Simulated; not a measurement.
# Sr2TiB4, r2SCAN: a self-consistent calculation at fixed positions

Program: an electronic-structure code (development build), plane waves with its own PAW datasets. The cell is disordered. It was generated, and needn't be a real material.

## Input

Lengths are in Å, energies in eV and positions fractional. Keys for the starting density, mixing and convergence are left out.

```yaml
crystal:
  lattice:
    - [4.381567, 0.290496, -1.16165]
    - [0.46573, 3.783714, -0.357151]
    - [0.168067, -0.189608, 5.588618]
  atoms:
    - { symbol: Sr, position: [0.386861, 0.277598, 0.252499] }
    - { symbol: Sr, position: [0.741879, 0.758027, 0.628742] }
    - { symbol: Ti, position: [0.92224, 0.86387, 0.143928] }
    - { symbol: B, position: [0.240221, 0.632062, 0.897228] }
    - { symbol: B, position: [0.02289, 0.207158, 0.851071] }
    - { symbol: B, position: [0.715118, 0.388461, 0.999524] }
    - { symbol: B, position: [0.189478, 0.302428, 0.616997] }
kpoints:
  mp_grid: { grid: [4, 5, 4], shift: [0.5, 0.0, 0.5] }
magnetization:
  spin_polarized: false
scf:
  occupations: { method: methfessel_paxton, width: 0.0243 }
  lower_state_search: "off"
hamiltonian:
  pseudopotentials: { kind: paw }
  xc: r2scan
basis:
  ecutwfc: 500
```

## Result

- Free energy: -10233.6073 eV per cell, -1461.9439 eV per atom (its zero depends on the PAW datasets)
- Energy extrapolated to zero smearing: -10233.6071 eV per cell
- Valence electrons: 44
- k-points at the start of the run: 40
- Spin: not polarised

Electrons near each atom are the smooth valence density's integral over a sphere (radii in Å: Sr 1.40, Ti 1.40, B 1.15). The spheres may overlap, only waves up to 11 Å⁻¹ are summed, and the values aren't ionic charges.

| Atom | Electrons |
|---|---|
| Sr 1 | 8.65 |
| Sr 2 | 8.53 |
| Ti 3 | 11.32 |
| B 4 | 2.85 |
| B 5 | 3.15 |
| B 6 | 3.02 |
| B 7 | 2.87 |

Long-wave Fourier components of the smooth valence density, as its integral over the cell times exp(-iG·r), in electrons:

| h k l | d, Å | Re | Im |
|---|---|---|---|
| 0 0 1 | 5.429 | 4.90 | -4.99 |
| 1 0 0 | 4.348 | 5.38 | 4.32 |
| 1 0 -1 | 3.805 | 7.82 | -0.29 |
| 0 1 0 | 3.736 | 2.00 | 3.00 |
| 0 1 -1 | 3.200 | 4.14 | 3.82 |
| 1 1 0 | 3.130 | -4.75 | 10.1 |
| 1 0 1 | 3.092 | 2.58 | 0.22 |
| 1 1 -1 | 3.010 | -2.71 | 6.14 |
| 0 1 1 | 2.969 | -0.74 | -2.76 |
| 0 0 2 | 2.714 | -4.32 | -9.78 |
| 1 -1 0 | 2.608 | 12.5 | -3.02 |
| 1 0 -2 | 2.555 | -5.78 | 6.77 |
| 1 1 1 | 2.487 | 13.8 | 1.21 |
| 1 -1 -1 | 2.418 | 5.31 | 2.37 |

This state isn't known to be the ground state.
